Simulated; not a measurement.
# H12B4, a composed functional: a self-consistent calculation at fixed positions

Program: an electronic-structure code (development build), plane waves with its own PAW datasets. The cell is a known structure type with other elements put in, at an estimated volume, with no exact symmetry. It was generated, and needn't be a real material.

## Input

Lengths are in Å, energies in eV and positions fractional. Keys for the starting density, mixing and convergence are left out.

```yaml
crystal:
  lattice:
    - [4.53566358, -0.00168378, 0.05958732]
    - [-0.00248568, 6.71378093, -0.12060546]
    - [-1.5017375, -0.10227382, 5.31488118]
  atoms:
    - { symbol: H, position: [0.208671, 0.507822, 0.79565] }
    - { symbol: H, position: [0.307025, 0.997381, 0.68643] }
    - { symbol: H, position: [0.803896, 0.509102, 0.188288] }
    - { symbol: H, position: [0.702214, 0.99137, 0.308271] }
    - { symbol: H, position: [0.11568, 0.379491, 0.470426] }
    - { symbol: H, position: [0.38663, 0.874744, 0.024576] }
    - { symbol: H, position: [0.870434, 0.622961, 0.526431] }
    - { symbol: H, position: [0.620398, 0.129831, 0.98727] }
    - { symbol: H, position: [0.79412, 0.339256, 0.660736] }
    - { symbol: H, position: [0.698596, 0.862951, 0.823279] }
    - { symbol: H, position: [0.210945, 0.64361, 0.327605] }
    - { symbol: H, position: [0.310477, 0.14107, 0.173522] }
    - { symbol: B, position: [0.004603, 0.467803, 0.632284] }
    - { symbol: B, position: [0.476969, 0.954924, 0.844277] }
    - { symbol: B, position: [0.998842, 0.539465, 0.370598] }
    - { symbol: B, position: [0.509021, 0.043917, 0.147066] }
kpoints:
  mp_grid: { grid: [4, 3, 4], shift: [0.0, 0.0, 0.0] }
magnetization:
  spin_polarized: false
scf:
  occupations: { method: fermi_dirac }
  lower_state_search: "off"
hamiltonian:
  pseudopotentials: { kind: paw }
  xc:
    exchange: { pbe: { weight: 1.0, kappa: 0.649, mu: 0.2168 } }
    correlation: pbe
basis:
  ecutwfc: 420
```

## Result

- Free energy: -810.4060 eV per cell, -50.6504 eV per atom (its zero depends on the PAW datasets)
- Energy extrapolated to zero smearing: -810.4060 eV per cell
- Valence electrons: 24
- k-points at the start of the run: 26
- Spin: not polarised

Electrons near each atom are the smooth valence density's integral over a sphere (radii in Å: H 0.66, B 1.15). The spheres may overlap, only waves up to 11 Å⁻¹ are summed, and the values aren't ionic charges.

| Atom | Electrons |
|---|---|
| H 1 | 0.83 |
| H 2 | 0.91 |
| H 3 | 0.81 |
| H 4 | 0.83 |
| H 5 | 0.80 |
| H 6 | 0.77 |
| H 7 | 0.79 |
| H 8 | 0.75 |
| H 9 | 0.69 |
| H 10 | 0.78 |
| H 11 | 0.73 |
| H 12 | 0.82 |
| B 13 | 3.77 |
| B 14 | 3.62 |
| B 15 | 3.80 |
| B 16 | 3.70 |

Long-wave Fourier components of the smooth valence density, as its integral over the cell times exp(-iG·r), in electrons:

| h k l | d, Å | Re | Im |
|---|---|---|---|
| 0 1 0 | 6.710 | 0.01 | 0.20 |
| 0 0 1 | 5.331 | -0.59 | -0.01 |
| 1 0 0 | 4.381 | -0.21 | -0.15 |
| 0 1 -1 | 4.252 | 7.09 | -0.11 |
| 0 1 1 | 4.101 | 6.49 | -0.03 |
| 1 0 -1 | 3.920 | -7.24 | -0.01 |
| 1 -1 0 | 3.686 | -10.2 | -0.05 |
| 1 1 0 | 3.651 | -9.79 | 0.06 |
| 1 1 -1 | 3.412 | -1.51 | -0.21 |
| 1 -1 -1 | 3.359 | 1.95 | -0.07 |
| 0 2 0 | 3.355 | 8.25 | -0.23 |
| 1 0 1 | 3.022 | -5.09 | -0.02 |
| 0 2 -1 | 2.889 | 3.62 | -0.06 |
| 0 2 1 | 2.793 | -4.26 | -0.04 |

This state isn't known to be the ground state.
